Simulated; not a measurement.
# Cu4Se8Br4, r2SCAN: a self-consistent calculation at fixed positions

Program: an electronic-structure code (development build), plane waves with its own PAW datasets. The cell is a known structure type with other elements put in, at an estimated volume. It was generated, and needn't be a real material.

## Input

Lengths are in Å, energies in eV and positions fractional. Keys for the starting density, mixing and convergence are left out.

```yaml
crystal:
  lattice:
    - [8.033747, 0.0, 0.0]
    - [0.0, 4.744195, 0.0]
    - [-2.732158, 0.0, 10.65375]
  atoms:
    - { symbol: Cu, position: [0.5369, 0.1431, 0.2492] }
    - { symbol: Cu, position: [0.9631, 0.6431, 0.2508] }
    - { symbol: Cu, position: [0.4631, 0.8569, 0.7508] }
    - { symbol: Cu, position: [0.0369, 0.3569, 0.7492] }
    - { symbol: Se, position: [0.936, 0.2836, 0.3573] }
    - { symbol: Se, position: [0.564, 0.7836, 0.1427] }
    - { symbol: Se, position: [0.064, 0.7164, 0.6427] }
    - { symbol: Se, position: [0.436, 0.2164, 0.8573] }
    - { symbol: Br, position: [0.295, 0.8936, 0.3872] }
    - { symbol: Br, position: [0.205, 0.3936, 0.1128] }
    - { symbol: Br, position: [0.705, 0.1064, 0.6128] }
    - { symbol: Br, position: [0.795, 0.6064, 0.8872] }
    - { symbol: Se, position: [0.6351, 0.4997, 0.3603] }
    - { symbol: Se, position: [0.8649, 0.9997, 0.1397] }
    - { symbol: Se, position: [0.3649, 0.5003, 0.6397] }
    - { symbol: Se, position: [0.1351, 0.0003, 0.8603] }
kpoints:
  mp_grid: { grid: [3, 4, 2], shift: [0.0, 0.5, 0.0] }
magnetization:
  spin_polarized: false
scf:
  occupations: { method: fermi_dirac }
  lower_state_search: "off"
hamiltonian:
  pseudopotentials: { kind: paw }
  xc: r2scan
basis:
  ecutwfc: 500
```

## Result

- Free energy: -81519.9264 eV per cell, -5094.9954 eV per atom (its zero depends on the PAW datasets)
- Energy extrapolated to zero smearing: -81519.8844 eV per cell
- Valence electrons: 232
- k-points at the start of the run: 8
- Spin: not polarised

Electrons near each atom are the smooth valence density's integral over a sphere (radii in Å: Cu 1.40, Se 1.40, Br 1.40). The spheres may overlap, only waves up to 11 Å⁻¹ are summed, and the values aren't ionic charges.

| Atom | Electrons |
|---|---|
| Cu 1 | 18.94 |
| Cu 2 | 18.94 |
| Cu 3 | 18.94 |
| Cu 4 | 18.94 |
| Se 5 | 15.02 |
| Se 6 | 15.02 |
| Se 7 | 15.02 |
| Se 8 | 15.02 |
| Br 9 | 5.97 |
| Br 10 | 5.97 |
| Br 11 | 5.97 |
| Br 12 | 5.97 |
| Se 13 | 14.95 |
| Se 14 | 14.95 |
| Se 15 | 14.95 |
| Se 16 | 14.95 |

Long-wave Fourier components of the smooth valence density, as its integral over the cell times exp(-iG·r), in electrons:

| h k l | d, Å | Re | Im |
|---|---|---|---|
| 1 0 -1 | 7.192 | -57.5 | 0.00 |
| 1 0 1 | 5.651 | 47.6 | 0.00 |
| 0 0 2 | 5.327 | -88.0 | 0.00 |
| 0 1 1 | 4.334 | 28.9 | 0.00 |
| 0 1 -1 | 4.334 | 28.9 | 0.00 |
| 1 1 0 | 4.051 | -19.5 | 0.00 |
| 1 -1 0 | 4.051 | -19.5 | 0.00 |
| 1 1 -1 | 3.960 | -31.7 | 0.00 |
| 1 -1 -1 | 3.960 | 31.7 | 0.00 |
| 2 0 0 | 3.891 | 70.9 | 0.00 |
| 1 1 1 | 3.634 | -5.90 | 0.00 |
| 1 -1 1 | 3.634 | 5.90 | 0.00 |
| 2 0 -2 | 3.596 | -68.5 | 0.00 |
| 1 0 -3 | 3.584 | 12.0 | 0.00 |

This state isn't known to be the ground state.
